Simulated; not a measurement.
# Cs2I6Au2, a composed functional: a self-consistent calculation at fixed positions

Program: an electronic-structure code (development build), plane waves with its own PAW datasets. The cell is a known structure type with other elements put in, at an estimated volume, with no exact symmetry. It was generated, and needn't be a real material.

## Input

Lengths are in Å, energies in eV and positions fractional. Keys for the starting density, mixing and convergence are left out.

```yaml
crystal:
  lattice:
    - [4.03683923, 7.15968538, -0.12192697]
    - [-3.98678812, 7.13078872, -0.16905856]
    - [0.03929939, -0.1400828, 6.73214164]
  atoms:
    - { symbol: Cs, position: [0.322606, 0.303984, 0.265107] }
    - { symbol: Cs, position: [0.671382, 0.667748, 0.772407] }
    - { symbol: I, position: [0.187129, 0.639209, 0.754633] }
    - { symbol: I, position: [0.31838, 0.881498, 0.296931] }
    - { symbol: I, position: [0.174649, 0.165528, 0.785307] }
    - { symbol: I, position: [0.844031, 0.303113, 0.246824] }
    - { symbol: I, position: [0.704042, 0.168426, 0.755853] }
    - { symbol: I, position: [0.805802, 0.825338, 0.254213] }
    - { symbol: Au, position: [0.993129, 0.030289, 0.001369] }
    - { symbol: Au, position: [0.025485, 0.998179, 0.549127] }
kpoints:
  mp_grid: { grid: [3, 3, 3], shift: [0.5, 0.5, 0.0] }
magnetization:
  spin_polarized: false
scf:
  occupations: { method: fermi_dirac }
  lower_state_search: "off"
hamiltonian:
  pseudopotentials: { kind: paw }
  xc: { exchange: { b88: 0.26, slater: 0.74 }, correlation: vwn5 }
basis:
  ecutwfc: 420
```

## Result

- Free energy: -81608.7970 eV per cell, -8160.8797 eV per atom (its zero depends on the PAW datasets)
- Energy extrapolated to zero smearing: -81608.6950 eV per cell
- Valence electrons: 158
- k-points at the start of the run: 14
- Spin: not polarised

Electrons near each atom are the smooth valence density's integral over a sphere (radii in Å: Cs 1.40, I 1.40, Au 1.40). The spheres may overlap, only waves up to 11 Å⁻¹ are summed, and the values aren't ionic charges.

| Atom | Electrons |
|---|---|
| Cs 1 | 6.68 |
| Cs 2 | 6.67 |
| I 3 | 15.07 |
| I 4 | 15.11 |
| I 5 | 15.17 |
| I 6 | 15.20 |
| I 7 | 15.17 |
| I 8 | 15.07 |
| Au 9 | 17.94 |
| Au 10 | 17.86 |

Long-wave Fourier components of the smooth valence density, as the integral over the cell of the density times exp(-iG·r), in electrons:

| h k l | d, Å | Re | Im |
|---|---|---|---|
| 1 1 0 | 7.141 | 38.3 | -9.84 |
| 1 0 0 | 7.017 | 43.6 | -2.00 |
| 0 1 0 | 6.973 | 46.8 | -8.69 |
| 0 0 1 | 6.728 | 0.95 | 5.17 |
| 1 1 -1 | 5.000 | 13.3 | -11.0 |
| 0 1 -1 | 4.917 | -12.3 | -4.88 |
| 1 0 -1 | 4.880 | -10.8 | 0.22 |
| 1 0 1 | 4.833 | 18.4 | 10.1 |
| 1 1 1 | 4.799 | -15.7 | 11.5 |
| 0 1 1 | 4.769 | 9.34 | -10.8 |
| 2 1 0 | 4.107 | 14.5 | -1.51 |
| 1 2 0 | 4.081 | 10.8 | -23.7 |
| 1 -1 0 | 4.011 | 14.4 | 5.89 |
| 2 2 0 | 3.570 | -1.59 | -6.18 |

This state isn't known to be the ground state.
